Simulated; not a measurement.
# Fe4S8, PBE: a self-consistent calculation at fixed positions

Program: an electronic-structure code (development build), plane waves with its own PAW datasets. The cell is strained, with displaced atoms. It was generated, and needn't be a real material.

## Input

Lengths are in Å, energies in eV and positions fractional. Keys for the starting density, mixing and convergence are left out.

```yaml
crystal:
  lattice:
    - [5.655759, 0.169044, -0.015814]
    - [0.169044, 5.179921, 0.10107]
    - [-0.015814, 0.10107, 5.36293]
  atoms:
    - { symbol: Fe, position: [0.01851, 0.999115, 0.033779] }
    - { symbol: Fe, position: [0.482293, 0.009136, 0.496515] }
    - { symbol: Fe, position: [0.491002, 0.501084, 0.003503] }
    - { symbol: Fe, position: [0.999256, 0.472854, 0.51259] }
    - { symbol: S, position: [0.39448, 0.36741, 0.4026] }
    - { symbol: S, position: [0.122241, 0.629255, 0.890869] }
    - { symbol: S, position: [0.887206, 0.086223, 0.593029] }
    - { symbol: S, position: [0.613088, 0.889877, 0.119765] }
    - { symbol: S, position: [0.640024, 0.633977, 0.642312] }
    - { symbol: S, position: [0.905371, 0.383705, 0.125283] }
    - { symbol: S, position: [0.091465, 0.872591, 0.379747] }
    - { symbol: S, position: [0.401394, 0.104773, 0.88094] }
kpoints:
  mp_grid: { grid: [3, 4, 4], shift: [0.5, 0.5, 0.0] }
magnetization:
  spin_polarized: false
scf:
  occupations: { method: fermi_dirac }
  lower_state_search: "off"
hamiltonian:
  pseudopotentials: { kind: paw }
  xc: pbe
basis:
  ecutwfc: 420
```

## Result

- Free energy: -25141.4403 eV per cell, -2095.1200 eV per atom (its zero depends on the PAW datasets)
- Energy extrapolated to zero smearing: -25141.4200 eV per cell
- Valence electrons: 112
- k-points at the start of the run: 24
- Spin: not polarised

Electrons near each atom are the smooth valence density's integral over a sphere (radii in Å: Fe 1.40, S 1.32). The spheres may overlap, only waves up to 11 Å⁻¹ are summed, and the values aren't ionic charges.

| Atom | Electrons |
|---|---|
| Fe 1 | 16.76 |
| Fe 2 | 16.83 |
| Fe 3 | 16.37 |
| Fe 4 | 16.49 |
| S 5 | 5.78 |
| S 6 | 5.68 |
| S 7 | 5.79 |
| S 8 | 5.71 |
| S 9 | 5.57 |
| S 10 | 5.65 |
| S 11 | 6.05 |
| S 12 | 5.76 |

Long-wave Fourier components of the smooth valence density, as its integral over the cell times exp(-iG·r), in electrons:

| h k l | d, Å | Re | Im |
|---|---|---|---|
| 1 0 0 | 5.647 | 0.68 | -3.12 |
| 0 0 1 | 5.360 | -0.60 | -2.57 |
| 0 1 0 | 5.170 | 1.62 | -1.78 |
| 1 1 0 | 3.938 | -1.12 | -2.03 |
| 1 0 -1 | 3.902 | -0.65 | 0.85 |
| 1 0 1 | 3.873 | -1.54 | -4.08 |
| 0 1 1 | 3.795 | -2.03 | -0.20 |
| 1 -1 0 | 3.700 | 0.46 | -1.20 |
| 0 1 -1 | 3.651 | -0.11 | 7.38 |
| 1 1 1 | 3.211 | 38.4 | -2.71 |
| 1 1 -1 | 3.138 | 37.9 | 4.65 |
| 1 -1 -1 | 3.092 | 36.2 | 2.56 |
| 1 -1 1 | 2.999 | 35.9 | -2.85 |
| 2 0 0 | 2.824 | 47.2 | 1.17 |

This state isn't known to be the ground state.
